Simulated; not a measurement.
# B3LiCa4N6, r2SCAN: a self-consistent calculation at fixed positions

Program: an electronic-structure code (development build), plane waves with its own PAW datasets. The cell is a slab in vacuum. It was generated, and needn't be a real material.

## Input

Lengths are in Å, energies in eV and positions fractional. Keys for the starting density, mixing and convergence are left out.

```yaml
crystal:
  lattice:
    - [6.214001, 0.0, 0.0]
    - [1.912553, -5.953185, 0.0]
    - [0.0, 0.0, 20.64162615]
  atoms:
    - { symbol: B, position: [0.669496, 0.669438, 0.54462386] }
    - { symbol: B, position: [0.402729, 0.430361, 0.41343961] }
    - { symbol: B, position: [0.155854, 0.168233, 0.53779812] }
    - { symbol: Li, position: [0.915575, 0.922622, 0.41301737] }
    - { symbol: Ca, position: [0.415292, 0.92833, 0.41178926] }
    - { symbol: Ca, position: [0.152454, 0.664348, 0.53627112] }
    - { symbol: Ca, position: [0.64403, 0.165232, 0.53774186] }
    - { symbol: Ca, position: [0.927061, 0.411458, 0.42081705] }
    - { symbol: "N", position: [0.553627, 0.584328, 0.58821074] }
    - { symbol: "N", position: [0.207966, 0.611314, 0.41420481] }
    - { symbol: "N", position: [0.751427, 0.776681, 0.49185194] }
    - { symbol: "N", position: [0.5985, 0.233551, 0.41642922] }
    - { symbol: "N", position: [0.086439, 0.067481, 0.49198817] }
    - { symbol: "N", position: [0.269646, 0.252589, 0.58321292] }
kpoints:
  mp_grid: { grid: [3, 3, 1], shift: [0.0, 0.5, 0.0] }
magnetization:
  spin_polarized: false
scf:
  occupations: { method: cold, width: 0.023 }
  lower_state_search: "off"
hamiltonian:
  pseudopotentials: { kind: paw }
  xc: r2scan
efield:
  axis: 3
  dipole_correction: true
basis:
  ecutwfc: 500
```

## Result

- Free energy: -10280.7747 eV per cell, -734.3411 eV per atom (its zero depends on the PAW datasets)
- Energy extrapolated to zero smearing: -10280.7753 eV per cell
- Valence electrons: 82
- k-points at the start of the run: 5
- Spin: not polarised

Electrons near each atom are the smooth valence density's integral over a sphere (radii in Å: B 1.15, Li 1.40, Ca 1.40, N 1.02). The spheres may overlap, only waves up to 11 Å⁻¹ are summed, and the values aren't ionic charges.

| Atom | Electrons |
|---|---|
| B 1 | 3.99 |
| B 2 | 3.91 |
| B 3 | 4.53 |
| Li 4 | 2.78 |
| Ca 5 | 8.40 |
| Ca 6 | 8.39 |
| Ca 7 | 8.42 |
| Ca 8 | 8.44 |
| N 9 | 4.90 |
| N 10 | 5.03 |
| N 11 | 4.98 |
| N 12 | 4.95 |
| N 13 | 5.18 |
| N 14 | 4.93 |

Long-wave Fourier components of the smooth valence density, as its integral over the cell times exp(-iG·r), in electrons:

| h k l | d, Å | Re | Im |
|---|---|---|---|
| 0 0 1 | 20.642 | -73.9 | -7.10 |
| 0 0 2 | 10.321 | 52.5 | 10.8 |
| 0 0 3 | 6.880 | -25.2 | -9.29 |
| 0 1 0 | 5.953 | -1.99 | -2.06 |
| 1 0 0 | 5.916 | -3.49 | -3.61 |
| 0 1 1 | 5.720 | 1.43 | 0.03 |
| 0 1 -1 | 5.720 | 0.67 | 3.05 |
| 1 0 1 | 5.687 | 2.28 | 0.99 |
| 1 0 -1 | 5.687 | 1.98 | 4.38 |
| 0 0 4 | 5.160 | 0.41 | 3.26 |
| 0 1 2 | 5.157 | 0.76 | 2.28 |
| 0 1 -2 | 5.157 | 2.02 | -2.59 |
| 1 0 2 | 5.133 | 0.87 | 2.76 |
| 1 0 -2 | 5.133 | 1.84 | -3.39 |

This state isn't known to be the ground state.
